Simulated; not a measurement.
# Pu2, PBE: a self-consistent calculation at fixed positions

Program: an electronic-structure code (development build), plane waves with its own PAW datasets. The cell matches entry 1537897 of the Crystallography Open Database, at 1.006 times its volume per atom.

## Input

Lengths are in Å, energies in eV and positions fractional. Keys for the starting density, mixing and convergence are left out.

```yaml
crystal:
  lattice:
    - [2.32179083, 4.64358167, 2.32179083]
    - [2.32179083, 0.0, 2.32179083]
    - [-2.32179083, 0.0, 2.32179083]
  atoms:
    - { symbol: Pu, position: [0.0, 0.0, 0.0] }
    - { symbol: Pu, position: [0.5, 0.0, 0.5] }
kpoints:
  mp_grid: { grid: [4, 7, 6], shift: [0.5, 0.0, 0.5] }
magnetization:
  spin_polarized: true
scf:
  occupations: { method: fermi_dirac }
hamiltonian:
  pseudopotentials: { kind: paw }
  xc: pbe
basis:
  ecutwfc: 420
```

## Result

- Free energy: -30143.5304 eV per cell, -15071.7652 eV per atom (its zero depends on the PAW datasets)
- Energy extrapolated to zero smearing: -30143.3909 eV per cell
- Valence electrons: 32
- k-points at the start of the run: 84 (the crystal's symmetry wasn't imposed)
- Spin: collinear
- Total spin moment of the cell: about 0.0 μB

Electrons near each atom are the smooth valence density's integral over a sphere (radii in Å: Pu 1.40). The spheres may overlap, only waves up to 11 Å⁻¹ are summed, and the values aren't ionic charges. The spin moments are the program's own, from other spheres that don't overlap.

| Atom | Electrons | Spin moment, μB |
|---|---|---|
| Pu 1 | 13.50 | -4.85 |
| Pu 2 | 13.50 | 4.85 |

Long-wave Fourier components of the smooth valence density, as the integral over the cell of the density times exp(-iG·r), in electrons:

| h k l | d, Å | Re | Im |
|---|---|---|---|
| 1 0 -1 | 2.681 | 12.6 | 0.00 |
| 2 1 0 | 2.681 | 12.6 | 0.00 |
| 0 1 0 | 2.681 | 12.6 | 0.00 |
| 1 0 1 | 2.681 | 12.6 | 0.00 |
| 2 0 0 | 2.322 | 9.75 | 0.00 |
| 1 1 1 | 2.322 | 9.73 | 0.00 |
| 1 1 -1 | 2.322 | 9.73 | 0.00 |
| 1 -1 -1 | 1.642 | 3.62 | 0.00 |
| 1 -1 1 | 1.642 | 3.62 | 0.00 |
| 3 1 1 | 1.642 | 3.62 | 0.00 |
| 3 1 -1 | 1.642 | 3.62 | 0.00 |
| 0 0 2 | 1.642 | 3.63 | 0.00 |
| 2 2 0 | 1.642 | 3.64 | 0.00 |
| 2 -1 0 | 1.400 | 1.36 | 0.00 |

This state isn't known to be the ground state. An open f shell has many self-consistent states, and a run often ends in a higher one.
